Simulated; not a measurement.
# W2Rh6, r2SCAN with spin-orbit coupling: a self-consistent calculation at fixed positions

Program: an electronic-structure code (development build), plane waves with its own PAW datasets. The cell is strained, with displaced atoms. It was generated, and needn't be a real material.

## Input

Lengths are in Å, energies in eV and positions fractional. Keys for the starting density, mixing and convergence are left out.

```yaml
crystal:
  lattice:
    - [5.493422, 0.039741, 0.081861]
    - [-2.712294, 4.83747, -0.107223]
    - [0.065303, -0.061064, 4.468372]
  atoms:
    - { symbol: W, position: [0.285178, 0.692495, 0.293521] }
    - { symbol: W, position: [0.653327, 0.356767, 0.775791] }
    - { symbol: Rh, position: [0.816672, 0.649788, 0.312908] }
    - { symbol: Rh, position: [0.154374, 0.864539, 0.759255] }
    - { symbol: Rh, position: [0.336676, 0.14972, 0.26452] }
    - { symbol: Rh, position: [0.230804, 0.345669, 0.713369] }
    - { symbol: Rh, position: [0.847636, 0.141234, 0.28193] }
    - { symbol: Rh, position: [0.700446, 0.885078, 0.705736] }
kpoints:
  mp_grid: { grid: [4, 4, 4], shift: [0.0, 0.5, 0.5] }
magnetization:
  noncollinear: true
  spin_orbit: true
scf:
  occupations: { method: fermi_dirac }
hamiltonian:
  pseudopotentials: { kind: paw_fr }
  xc: r2scan
basis:
  ecutwfc: 500
```

## Result

- Free energy: -59194.9062 eV per cell, -7399.3633 eV per atom (its zero depends on the PAW datasets)
- Energy extrapolated to zero smearing: -59194.7963 eV per cell
- Valence electrons: 130
- k-points at the start of the run: 32
- Spin: spinor wavefunctions, with every site's spin moment under 0.01 μB

Electrons near each atom are the smooth valence density's integral over a sphere (radii in Å: W 1.40, Rh 1.40). The spheres may overlap, only waves up to 11 Å⁻¹ are summed, and the values aren't ionic charges.

| Atom | Electrons |
|---|---|
| W 1 | 12.49 |
| W 2 | 12.52 |
| Rh 3 | 16.69 |
| Rh 4 | 16.65 |
| Rh 5 | 16.70 |
| Rh 6 | 16.69 |
| Rh 7 | 16.51 |
| Rh 8 | 16.65 |

Long-wave Fourier components of the smooth valence density, as the integral over the cell of the density times exp(-iG·r), in electrons:

| h k l | d, Å | Re | Im |
|---|---|---|---|
| 0 1 0 | 4.856 | 10.4 | -1.01 |
| 1 0 0 | 4.811 | 3.43 | -1.50 |
| 1 -1 0 | 4.750 | 9.30 | -7.38 |
| 0 0 1 | 4.466 | -16.4 | 0.73 |
| 0 1 -1 | 3.333 | 2.80 | -3.16 |
| 1 -1 1 | 3.319 | -7.47 | 2.47 |
| 1 0 1 | 3.293 | 3.36 | -6.13 |
| 1 0 -1 | 3.253 | -6.98 | 0.53 |
| 0 1 1 | 3.243 | -2.68 | -3.71 |
| 1 -1 -1 | 3.192 | -0.28 | -12.3 |
| 1 1 0 | 2.807 | -4.10 | 6.92 |
| 1 -2 0 | 2.771 | -7.48 | 11.3 |
| 2 -1 0 | 2.746 | -10.2 | 3.41 |
| 0 2 0 | 2.428 | -15.5 | 2.00 |

This state isn't known to be the ground state.
